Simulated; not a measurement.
# In4O8Zn2, PBE: a self-consistent calculation at fixed positions

Program: an electronic-structure code (development build), plane waves with its own PAW datasets. The cell is a known structure type with other elements put in, then strained and with its atoms displaced. It was generated, and needn't be a real material.

## Input

Lengths are in Å, energies in eV and positions fractional. Keys for the starting density, mixing and convergence are left out.

```yaml
crystal:
  lattice:
    - [0.019017, 4.338705, 4.420933]
    - [4.415454, -0.038631, 4.478582]
    - [4.427942, 4.408842, -0.05112]
  atoms:
    - { symbol: In, position: [0.611057, 0.635469, 0.6538] }
    - { symbol: In, position: [0.118615, 0.64549, 0.636639] }
    - { symbol: In, position: [0.643851, 0.60405, 0.096668] }
    - { symbol: In, position: [0.621229, 0.113052, 0.621143] }
    - { symbol: O, position: [0.875911, 0.806599, 0.922866] }
    - { symbol: O, position: [0.909024, 0.378586, 0.335062] }
    - { symbol: O, position: [0.873382, 0.847585, 0.435979] }
    - { symbol: O, position: [0.386317, 0.826395, 0.389106] }
    - { symbol: O, position: [0.41014, 0.872849, 0.844059] }
    - { symbol: O, position: [0.357683, 0.393099, 0.387142] }
    - { symbol: O, position: [0.834389, 0.43036, 0.910547] }
    - { symbol: O, position: [0.399237, 0.415337, 0.809938] }
    - { symbol: Zn, position: [0.040296, 0.971649, 0.99811] }
    - { symbol: Zn, position: [0.272215, 0.203709, 0.272681] }
kpoints:
  mp_grid: { grid: [4, 4, 4], shift: [0.0, 0.0, 0.5] }
magnetization:
  spin_polarized: false
scf:
  occupations: { method: fermi_dirac }
  lower_state_search: "off"
hamiltonian:
  pseudopotentials: { kind: paw }
  xc: pbe
basis:
  ecutwfc: 420
```

## Result

- Free energy: -33561.1063 eV per cell, -2397.2219 eV per atom (its zero depends on the PAW datasets)
- Energy extrapolated to zero smearing: -33561.1057 eV per cell
- Valence electrons: 124
- k-points at the start of the run: 32
- Spin: not polarised

Electrons near each atom are the smooth valence density's integral over a sphere (radii in Å: In 1.40, O 0.95, Zn 1.40). The spheres may overlap, only waves up to 11 Å⁻¹ are summed, and the values aren't ionic charges.

| Atom | Electrons |
|---|---|
| In 1 | 12.20 |
| In 2 | 12.24 |
| In 3 | 13.16 |
| In 4 | 11.80 |
| O 5 | 5.76 |
| O 6 | 5.63 |
| O 7 | 5.79 |
| O 8 | 5.74 |
| O 9 | 5.89 |
| O 10 | 5.67 |
| O 11 | 6.06 |
| O 12 | 5.76 |
| Zn 13 | 11.25 |
| Zn 14 | 11.68 |

Long-wave Fourier components of the smooth valence density, as its integral over the cell times exp(-iG·r), in electrons:

| h k l | d, Å | Re | Im |
|---|---|---|---|
| 0 0 1 | 5.162 | -4.58 | 8.60 |
| 0 1 0 | 5.143 | -7.20 | 13.6 |
| 1 1 1 | 5.084 | -5.79 | -10.2 |
| 1 0 0 | 5.055 | -7.07 | 3.57 |
| 1 1 0 | 4.474 | -2.39 | -2.88 |
| 0 1 1 | 4.412 | -12.3 | 1.19 |
| 1 0 1 | 4.392 | 0.93 | 0.70 |
| 0 1 -1 | 3.174 | 16.9 | 5.55 |
| 1 2 1 | 3.144 | 18.4 | 1.96 |
| 1 0 -1 | 3.139 | 18.1 | 10.4 |
| 1 1 2 | 3.124 | 18.1 | -0.27 |
| 1 -1 0 | 3.102 | 16.0 | -8.91 |
| 2 1 1 | 3.097 | 16.6 | -0.73 |
| 1 1 -1 | 2.709 | 18.7 | -22.7 |

This state isn't known to be the ground state.
